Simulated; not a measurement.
# CmAs, r2SCAN +U with spin-orbit coupling: a self-consistent calculation at fixed positions

Program: an electronic-structure code (development build), plane waves with its own PAW datasets. The cell is a known structure type with other elements put in, at an estimated volume. It was generated, and needn't be a real material.

## Input

Lengths are in Å, energies in eV and positions fractional. Keys for the starting density, mixing and convergence are left out.

```yaml
crystal:
  lattice:
    - [0.0, 2.93297273, 2.93297273]
    - [2.93297273, 0.0, 2.93297273]
    - [2.93297273, 2.93297273, 0.0]
  atoms:
    - { symbol: Cm, position: [0.0, 0.0, 0.0] }
    - { symbol: As, position: [0.5, 0.5, 0.5] }
kpoints:
  mp_grid: { grid: [5, 5, 5], shift: [0.0, 0.0, 0.0] }
magnetization:
  noncollinear: true
  spin_orbit: true
scf:
  occupations: { method: gaussian, width: 0.0172 }
hamiltonian:
  pseudopotentials: { kind: paw_fr }
  xc: r2scan
  hubbard:
    projectors: all-electron-ortho-atomic
    sites: [{ species: Cm, l: f, u_eff: 5.83 }]
basis:
  ecutwfc: 500
```

## Result

- Free energy: -21032.9113 eV per cell, -10516.4556 eV per atom (its zero depends on the PAW datasets)
- Energy extrapolated to zero smearing: -21032.9110 eV per cell
- Valence electrons: 33
- k-points at the start of the run: 63 (the crystal's symmetry wasn't imposed)
- Spin: spinor wavefunctions, with every site's spin moment under 0.01 μB

Electrons near each atom are the smooth valence density's integral over a sphere (radii in Å: Cm 1.40, As 1.40). The spheres may overlap, only waves up to 11 Å⁻¹ are summed, and the values aren't ionic charges.

| Atom | Electrons |
|---|---|
| Cm 1 | 15.45 |
| As 2 | 14.29 |

Eigenvalues of the Hubbard occupation matrices (spin and orbital together):

- Cm 1 5f: 0.00 0.00 0.01 0.01 0.01 0.01 0.72 0.72 0.98 0.98 0.99 0.99 0.99 0.99

Long-wave Fourier components of the smooth valence density, as its integral over the cell times exp(-iG·r), in electrons:

| h k l | d, Å | Re | Im |
|---|---|---|---|
| 0 0 1 | 3.387 | -0.17 | 0.00 |
| 0 1 0 | 3.387 | -0.17 | 0.00 |
| 1 0 0 | 3.387 | -0.17 | 0.00 |
| 1 1 1 | 3.387 | -0.14 | 0.00 |
| 0 1 1 | 2.933 | 19.4 | 0.00 |
| 1 0 1 | 2.933 | 19.4 | 0.00 |
| 1 1 0 | 2.933 | 19.4 | 0.00 |
| 0 1 -1 | 2.074 | 13.3 | 0.00 |
| 1 0 -1 | 2.074 | 13.3 | 0.00 |
| 1 1 2 | 2.074 | 13.3 | 0.00 |
| 1 2 1 | 2.074 | 13.3 | 0.00 |
| 1 -1 0 | 2.074 | 13.3 | 0.00 |
| 2 1 1 | 2.074 | 13.3 | 0.00 |
| 0 1 2 | 1.769 | -1.87 | 0.00 |

A later search on this cell and these settings reached a state 3018 meV per atom lower, so the state above isn't the ground state. An open f shell has many self-consistent states, and a run often ends in a higher one.
